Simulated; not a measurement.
# Rb2Cl6Pb, r2SCAN: a self-consistent calculation at fixed positions

Program: an electronic-structure code (development build), plane waves with its own PAW datasets. The cell matches entry 1541551 of the Crystallography Open Database, at 1.021 times its volume per atom.

## Input

Lengths are in Å, energies in eV and positions fractional. Keys for the starting density, mixing and convergence are left out.

```yaml
crystal:
  lattice:
    - [0.0, 5.143804, 5.143804]
    - [5.143804, 0.0, 5.143804]
    - [5.143804, 5.143804, 0.0]
  atoms:
    - { symbol: Rb, position: [0.25, 0.25, 0.25] }
    - { symbol: Rb, position: [0.75, 0.75, 0.75] }
    - { symbol: Cl, position: [0.76, 0.24, 0.24] }
    - { symbol: Cl, position: [0.24, 0.76, 0.24] }
    - { symbol: Cl, position: [0.24, 0.76, 0.76] }
    - { symbol: Cl, position: [0.76, 0.24, 0.76] }
    - { symbol: Cl, position: [0.24, 0.24, 0.76] }
    - { symbol: Cl, position: [0.76, 0.76, 0.24] }
    - { symbol: Pb, position: [0.0, 0.0, 0.0] }
kpoints:
  mp_grid: { grid: [3, 3, 3], shift: [0.0, 0.0, 0.0] }
magnetization:
  spin_polarized: false
scf:
  occupations: { method: fermi_dirac }
  lower_state_search: "off"
hamiltonian:
  pseudopotentials: { kind: paw }
  xc: r2scan
basis:
  ecutwfc: 500
```

## Result

- Free energy: -24991.8721 eV per cell, -2776.8747 eV per atom (its zero depends on the PAW datasets)
- Energy extrapolated to zero smearing: -24991.8721 eV per cell
- Valence electrons: 74
- k-points at the start of the run: 4
- Spin: not polarised

Electrons near each atom are the smooth valence density's integral over a sphere (radii in Å: Rb 1.40, Cl 1.28, Pb 1.40). The spheres may overlap, only waves up to 11 Å⁻¹ are summed, and the values aren't ionic charges.

| Atom | Electrons |
|---|---|
| Rb 1 | 7.43 |
| Rb 2 | 7.43 |
| Cl 3 | 6.23 |
| Cl 4 | 6.23 |
| Cl 5 | 6.23 |
| Cl 6 | 6.23 |
| Cl 7 | 6.23 |
| Cl 8 | 6.23 |
| Pb 9 | 12.09 |

Long-wave Fourier components of the smooth valence density, as its integral over the cell times exp(-iG·r), in electrons:

| h k l | d, Å | Re | Im |
|---|---|---|---|
| 0 0 1 | 5.940 | 13.6 | 0.00 |
| 0 1 0 | 5.940 | 13.6 | 0.00 |
| 1 0 0 | 5.940 | 13.6 | 0.00 |
| 1 1 1 | 5.940 | 13.6 | 0.00 |
| 0 1 1 | 5.144 | 8.90 | 0.00 |
| 1 0 1 | 5.144 | 8.90 | 0.00 |
| 1 1 0 | 5.144 | 8.90 | 0.00 |
| 0 1 -1 | 3.637 | 10.2 | 0.00 |
| 1 0 -1 | 3.637 | 10.2 | 0.00 |
| 1 1 2 | 3.637 | 10.2 | 0.00 |
| 1 2 1 | 3.637 | 10.2 | 0.00 |
| 1 -1 0 | 3.637 | 10.2 | 0.00 |
| 2 1 1 | 3.637 | 10.2 | 0.00 |
| 0 1 2 | 3.102 | 7.17 | 0.00 |

This state isn't known to be the ground state.
